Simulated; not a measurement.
# Cu4La4Mg2, PBE: a self-consistent calculation at fixed positions

Program: an electronic-structure code (development build), plane waves with its own PAW datasets. The cell is strained, with displaced atoms. It was generated, and needn't be a real material.

## Input

Lengths are in Å, energies in eV and positions fractional. Keys for the starting density, mixing and convergence are left out.

```yaml
crystal:
  lattice:
    - [7.96294, -0.06496, -0.093793]
    - [-0.06496, 7.900789, -0.003646]
    - [-0.046928, -0.001824, 3.968732]
  atoms:
    - { symbol: Cu, position: [0.366669, 0.868001, 0.010024] }
    - { symbol: Cu, position: [0.110721, 0.308682, 0.005356] }
    - { symbol: Cu, position: [0.609634, 0.129648, 0.005516] }
    - { symbol: Cu, position: [0.895417, 0.593505, 0.961341] }
    - { symbol: La, position: [0.136934, 0.667796, 0.485247] }
    - { symbol: La, position: [0.345197, 0.183092, 0.526073] }
    - { symbol: La, position: [0.843582, 0.35659, 0.517285] }
    - { symbol: La, position: [0.676481, 0.828487, 0.388057] }
    - { symbol: Mg, position: [0.031174, 0.996305, 0.891498] }
    - { symbol: Mg, position: [0.488925, 0.50481, 0.001364] }
kpoints:
  mp_grid: { grid: [3, 3, 5], shift: [0.0, 0.5, 0.0] }
magnetization:
  spin_polarized: false
scf:
  occupations: { method: fermi_dirac }
  lower_state_search: "off"
hamiltonian:
  pseudopotentials: { kind: paw }
  xc: pbe
basis:
  ecutwfc: 420
```

## Result

- Free energy: -55349.3178 eV per cell, -5534.9318 eV per atom (its zero depends on the PAW datasets)
- Energy extrapolated to zero smearing: -55349.1614 eV per cell
- Valence electrons: 140
- k-points at the start of the run: 23
- Spin: not polarised

Electrons near each atom are the smooth valence density's integral over a sphere (radii in Å: Cu 1.40, La 1.40, Mg 1.40). The spheres may overlap, only waves up to 11 Å⁻¹ are summed, and the values aren't ionic charges.

| Atom | Electrons |
|---|---|
| Cu 1 | 18.38 |
| Cu 2 | 18.49 |
| Cu 3 | 18.42 |
| Cu 4 | 18.66 |
| La 5 | 8.27 |
| La 6 | 8.26 |
| La 7 | 8.32 |
| La 8 | 8.20 |
| Mg 9 | 8.94 |
| Mg 10 | 8.86 |

Long-wave Fourier components of the smooth valence density, as its integral over the cell times exp(-iG·r), in electrons:

| h k l | d, Å | Re | Im |
|---|---|---|---|
| 1 0 0 | 7.960 | 3.86 | -3.67 |
| 0 1 0 | 7.900 | 0.91 | -5.72 |
| 1 -1 0 | 5.654 | -24.5 | -5.89 |
| 1 1 0 | 5.562 | -25.3 | -9.29 |
| 2 0 0 | 3.980 | 14.9 | -1.58 |
| 0 0 1 | 3.968 | 56.4 | 3.97 |
| 0 2 0 | 3.950 | -3.72 | -3.05 |
| 1 0 -1 | 3.585 | -2.68 | -13.3 |
| 2 -1 0 | 3.578 | 24.7 | -8.00 |
| 1 -2 0 | 3.562 | -24.3 | 11.6 |
| 0 1 -1 | 3.547 | 0.93 | -4.49 |
| 0 1 1 | 3.544 | 5.28 | -5.36 |
| 2 1 0 | 3.531 | -33.7 | -14.9 |
| 1 0 1 | 3.518 | -1.16 | 5.64 |

This state isn't known to be the ground state.
